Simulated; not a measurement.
# CuBeO3, HSE06: a self-consistent calculation at fixed positions

Program: an electronic-structure code (development build), plane waves with its own PAW datasets. The cell is a known structure type with other elements put in, at an estimated volume. It was generated, and needn't be a real material.

## Input

Lengths are in Å, energies in eV and positions fractional. Keys for the starting density, mixing and convergence are left out.

```yaml
crystal:
  lattice:
    - [3.42312705, 0.0, 0.0]
    - [0.0, 3.42312705, 0.0]
    - [0.0, 0.0, 3.42312705]
  atoms:
    - { symbol: Cu, position: [0.0, 0.0, 0.0], spin: 1.0 }
    - { symbol: Be, position: [0.5, 0.5, 0.5] }
    - { symbol: O, position: [0.0, 0.5, 0.5] }
    - { symbol: O, position: [0.5, 0.0, 0.5] }
    - { symbol: O, position: [0.5, 0.5, 0.0] }
kpoints:
  mp_grid: { grid: [3, 3, 3], shift: [0, 0, 0] }
magnetization:
  spin_polarized: true
scf:
  occupations: { method: fermi_dirac }
hamiltonian:
  pseudopotentials: { kind: paw }
  xc: hse06
basis:
  ecutwfc: 420
```

## Result

The hybrid ran on the mesh above. Its free energy and density were then corrected to a 5×5×5 mesh, by adding the change that a PBE run showed between the two meshes.

- Free energy: -8412.6186 eV per cell, -1682.5237 eV per atom (its zero depends on the PAW datasets)
- Valence electrons: 39
- k-points at the start of the run: 4
- Spin: collinear
- Total spin moment of the cell: about 3.0 μB

Electrons near each atom are the smooth valence density's integral over a sphere (radii in Å: Cu 1.40, Be 1.31, O 0.95). The spheres may overlap, only waves up to 11 Å⁻¹ are summed, and the values aren't ionic charges. The spin moments are the program's own, from other spheres that don't overlap.

| Atom | Electrons | Spin moment, μB |
|---|---|---|
| Cu 1 | 18.06 | 0.49 |
| Be 2 | 4.82 | -0.02 |
| O 3 | 5.55 | 0.77 |
| O 4 | 5.55 | 0.77 |
| O 5 | 5.55 | 0.77 |

Long-wave Fourier components of the smooth valence density, as its integral over the cell times exp(-iG·r), in electrons:

| h k l | d, Å | Re | Im |
|---|---|---|---|
| 0 0 1 | 3.423 | 9.76 | 0.00 |
| 0 1 0 | 3.423 | 9.76 | 0.00 |
| 1 0 0 | 3.423 | 9.76 | 0.00 |
| 0 1 1 | 2.421 | 9.63 | 0.00 |
| 0 1 -1 | 2.421 | 9.63 | 0.00 |
| 1 0 1 | 2.421 | 9.63 | 0.00 |
| 1 0 -1 | 2.421 | 9.63 | 0.00 |
| 1 1 0 | 2.421 | 9.63 | 0.00 |
| 1 -1 0 | 2.421 | 9.63 | 0.00 |
| 1 1 1 | 1.976 | 20.1 | 0.00 |
| 1 1 -1 | 1.976 | 20.1 | 0.00 |
| 1 -1 1 | 1.976 | 20.1 | 0.00 |
| 1 -1 -1 | 1.976 | 20.1 | 0.00 |
| 0 0 2 | 1.712 | 17.0 | 0.00 |

This state isn't known to be the ground state.
